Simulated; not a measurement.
# Cu2Sb2Se4, PBEsol: a self-consistent calculation at fixed positions

Program: an electronic-structure code (development build), plane waves with its own PAW datasets. The cell is a known structure type with other elements put in, at an estimated volume. It was generated, and needn't be a real material.

## Input

Lengths are in Å, energies in eV and positions fractional. Keys for the starting density, mixing and convergence are left out.

```yaml
crystal:
  lattice:
    - [0.0, 5.860226, 0.0]
    - [5.860226, 0.0, 0.0]
    - [2.930113, 2.930113, -5.873395]
  atoms:
    - { symbol: Cu, position: [0.0, 0.0, 0.0] }
    - { symbol: Cu, position: [0.75, 0.25, 0.5] }
    - { symbol: Sb, position: [0.5, 0.5, 0.0] }
    - { symbol: Sb, position: [0.25, 0.75, 0.5] }
    - { symbol: Se, position: [0.375, 0.3912, 0.75] }
    - { symbol: Se, position: [0.6088, 0.125, 0.25] }
    - { symbol: Se, position: [0.875, 0.8588, 0.75] }
    - { symbol: Se, position: [0.1412, 0.625, 0.25] }
kpoints:
  mp_grid: { grid: [4, 4, 3], shift: [0.0, 0.0, 0.0] }
magnetization:
  spin_polarized: false
scf:
  occupations: { method: fermi_dirac, width: 0.0184 }
  lower_state_search: "off"
hamiltonian:
  pseudopotentials: { kind: paw }
  xc: pbesol
basis:
  ecutwfc: 420
```

## Result

- Free energy: -47687.4638 eV per cell, -5960.9330 eV per atom (its zero depends on the PAW datasets)
- Energy extrapolated to zero smearing: -47687.4624 eV per cell
- Valence electrons: 132
- k-points at the start of the run: 17
- Spin: not polarised

Electrons near each atom are the smooth valence density's integral over a sphere (radii in Å: Cu 1.40, Sb 1.40, Se 1.40). The spheres may overlap, only waves up to 11 Å⁻¹ are summed, and the values aren't ionic charges.

| Atom | Electrons |
|---|---|
| Cu 1 | 18.32 |
| Cu 2 | 18.32 |
| Sb 3 | 13.35 |
| Sb 4 | 13.35 |
| Se 5 | 15.24 |
| Se 6 | 15.24 |
| Se 7 | 15.24 |
| Se 8 | 15.24 |

Long-wave Fourier components of the smooth valence density, as the integral over the cell of the density times exp(-iG·r), in electrons:

| h k l | d, Å | Re | Im |
|---|---|---|---|
| 0 1 0 | 5.244 | 3.09 | -3.09 |
| 0 1 1 | 5.244 | 3.09 | 3.09 |
| 1 0 0 | 5.244 | 3.09 | 3.09 |
| 1 0 1 | 5.244 | 3.09 | -3.09 |
| 1 1 0 | 3.386 | 49.9 | 46.5 |
| 1 1 2 | 3.386 | 49.9 | -46.5 |
| 1 -1 1 | 3.386 | 49.9 | 46.5 |
| 1 -1 -1 | 3.386 | 49.9 | -46.5 |
| 0 1 2 | 3.256 | 7.34 | -7.34 |
| 0 1 -1 | 3.256 | 7.34 | 7.34 |
| 1 0 2 | 3.256 | 7.34 | 7.34 |
| 1 0 -1 | 3.256 | 7.34 | -7.34 |
| 0 0 2 | 2.937 | 3.43 | 0.00 |
| 0 2 1 | 2.930 | 3.80 | 0.00 |

This state isn't known to be the ground state.
